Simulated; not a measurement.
# HAl2Se4, Hartree-Fock: a self-consistent calculation at fixed positions

Program: an electronic-structure code (development build), plane waves with its own PAW datasets. The cell is a known structure type with other elements put in, then strained and with its atoms displaced. It was generated, and needn't be a real material.

## Input

Lengths are in Å, energies in eV and positions fractional. Keys for the starting density, mixing and convergence are left out.

```yaml
crystal:
  lattice:
    - [-0.005146, 5.469004, -0.02173]
    - [5.379876, -0.005146, 0.095833]
    - [2.592455, 2.75345, -5.707957]
  atoms:
    - { symbol: H, position: [0.00414, 0.990829, 0.998267] }
    - { symbol: Al, position: [0.782798, 0.269711, 0.530989] }
    - { symbol: Se, position: [0.414954, 0.410097, 0.713117] }
    - { symbol: Se, position: [0.630968, 0.099655, 0.2635] }
    - { symbol: Se, position: [0.874007, 0.90952, 0.723191] }
    - { symbol: Se, position: [0.104315, 0.616881, 0.265494] }
    - { symbol: Al, position: [0.500986, 0.512394, 0.97422] }
kpoints:
  mp_grid: { grid: [2, 2, 2], shift: [0, 0, 0] }
magnetization:
  spin_polarized: false
scf:
  occupations: { method: fermi_dirac, width: 0.1071 }
hamiltonian:
  pseudopotentials: { kind: paw }
  xc: hf
basis:
  ecutwfc: 420
```

## Result

The hybrid ran on the mesh above. Its free energy and density were then corrected to a 4×4×3 mesh, by adding the change that a PBE run showed between the two meshes.

- Free energy: -22786.3306 eV per cell, -3255.1901 eV per atom (its zero depends on the PAW datasets)
- Valence electrons: 71
- k-points at the start of the run: 8
- Spin: not polarised

Electrons near each atom are the smooth valence density's integral over a sphere (radii in Å: H 0.66, Al 1.40, Se 1.40). The spheres may overlap, only waves up to 11 Å⁻¹ are summed, and the values aren't ionic charges.

| Atom | Electrons |
|---|---|
| H 1 | 0.29 |
| Al 2 | 2.83 |
| Se 3 | 15.31 |
| Se 4 | 14.77 |
| Se 5 | 15.28 |
| Se 6 | 15.09 |
| Al 7 | 2.02 |

Long-wave Fourier components of the smooth valence density, as its integral over the cell times exp(-iG·r), in electrons:

| h k l | d, Å | Re | Im |
|---|---|---|---|
| 0 0 1 | 5.742 | -7.54 | 0.39 |
| 1 0 1 | 4.952 | -1.59 | -5.23 |
| 0 1 0 | 4.936 | 0.03 | -0.09 |
| 1 0 0 | 4.923 | -1.04 | 5.85 |
| 0 1 1 | 4.807 | 1.59 | 0.69 |
| 1 -1 0 | 3.838 | 0.72 | 3.94 |
| 1 1 1 | 3.831 | 0.70 | 5.67 |
| 1 -1 1 | 3.236 | -1.74 | 44.1 |
| 1 1 0 | 3.215 | 5.76 | 43.7 |
| 0 1 -1 | 3.171 | -0.19 | 1.29 |
| 1 1 2 | 3.159 | 1.98 | -45.3 |
| 1 -1 -1 | 3.148 | -0.12 | -44.2 |
| 1 0 2 | 3.147 | 0.41 | -1.41 |
| 1 0 -1 | 3.125 | 1.67 | 2.61 |

This state isn't known to be the ground state.
